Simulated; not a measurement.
# Bi2Ba2S8B2, r2SCAN: a self-consistent calculation at fixed positions

Program: an electronic-structure code (development build), plane waves with its own PAW datasets. The cell is strained, with displaced atoms. It was generated, and needn't be a real material.

## Input

Lengths are in Å, energies in eV and positions fractional. Keys for the starting density, mixing and convergence are left out.

```yaml
crystal:
  lattice:
    - [0.021481, 6.127618, -0.005755]
    - [7.492605, -3.038032, 0.025425]
    - [1.500008, 0.012053, -7.405025]
  atoms:
    - { symbol: Bi, position: [0.462053, 0.913927, 0.24349] }
    - { symbol: Bi, position: [0.545962, 0.096135, 0.766106] }
    - { symbol: Ba, position: [0.830344, 0.632815, 0.677742] }
    - { symbol: Ba, position: [0.214613, 0.358402, 0.328697] }
    - { symbol: S, position: [0.312371, 0.658813, 0.546324] }
    - { symbol: S, position: [0.654404, 0.33035, 0.435209] }
    - { symbol: S, position: [0.961243, 0.928958, 0.312822] }
    - { symbol: S, position: [0.034083, 0.060395, 0.663286] }
    - { symbol: S, position: [0.57756, 0.690437, 0.091653] }
    - { symbol: S, position: [0.916181, 0.311593, 0.939354] }
    - { symbol: S, position: [0.353046, 0.276614, 0.930564] }
    - { symbol: S, position: [0.10048, 0.720076, 0.05288] }
    - { symbol: B, position: [0.891142, 0.820878, 0.162014] }
    - { symbol: B, position: [0.06994, 0.213076, 0.83471] }
kpoints:
  mp_grid: { grid: [3, 3, 3], shift: [0.5, 0.5, 0.0] }
magnetization:
  spin_polarized: false
scf:
  occupations: { method: fermi_dirac }
  lower_state_search: "off"
hamiltonian:
  pseudopotentials: { kind: paw }
  xc: r2scan
basis:
  ecutwfc: 500
```

## Result

- Free energy: -44322.9249 eV per cell, -3165.9232 eV per atom (its zero depends on the PAW datasets)
- Energy extrapolated to zero smearing: -44322.9249 eV per cell
- Valence electrons: 104
- k-points at the start of the run: 14
- Spin: not polarised

Electrons near each atom are the smooth valence density's integral over a sphere (radii in Å: Bi 1.40, Ba 1.40, S 1.32, B 1.15). The spheres may overlap, only waves up to 11 Å⁻¹ are summed, and the values aren't ionic charges.

| Atom | Electrons |
|---|---|
| Bi 1 | 12.64 |
| Bi 2 | 12.60 |
| Ba 3 | 7.34 |
| Ba 4 | 7.39 |
| S 5 | 5.27 |
| S 6 | 5.25 |
| S 7 | 5.86 |
| S 8 | 5.45 |
| S 9 | 5.44 |
| S 10 | 5.60 |
| S 11 | 5.53 |
| S 12 | 5.35 |
| B 13 | 3.51 |
| B 14 | 3.38 |

Long-wave Fourier components of the smooth valence density, as the integral over the cell of the density times exp(-iG·r), in electrons:

| h k l | d, Å | Re | Im |
|---|---|---|---|
| 0 0 1 | 7.410 | 1.43 | -1.26 |
| 0 1 0 | 7.358 | 11.6 | -0.96 |
| 0 1 1 | 5.821 | 18.1 | -1.07 |
| 1 0 0 | 5.670 | -8.78 | -2.07 |
| 1 -1 0 | 5.644 | -7.70 | -0.42 |
| 0 1 -1 | 4.775 | -12.4 | 0.65 |
| 1 0 1 | 4.680 | -8.82 | 3.04 |
| 1 -1 -1 | 4.657 | -12.2 | 3.16 |
| 1 0 -1 | 4.344 | 7.67 | -3.45 |
| 1 -1 1 | 4.339 | 7.74 | -1.77 |
| 1 1 0 | 3.842 | -10.5 | 1.84 |
| 1 -2 0 | 3.817 | -9.83 | 0.63 |
| 0 0 2 | 3.705 | -15.5 | 1.13 |
| 0 2 0 | 3.679 | -6.62 | -0.01 |

This state isn't known to be the ground state.
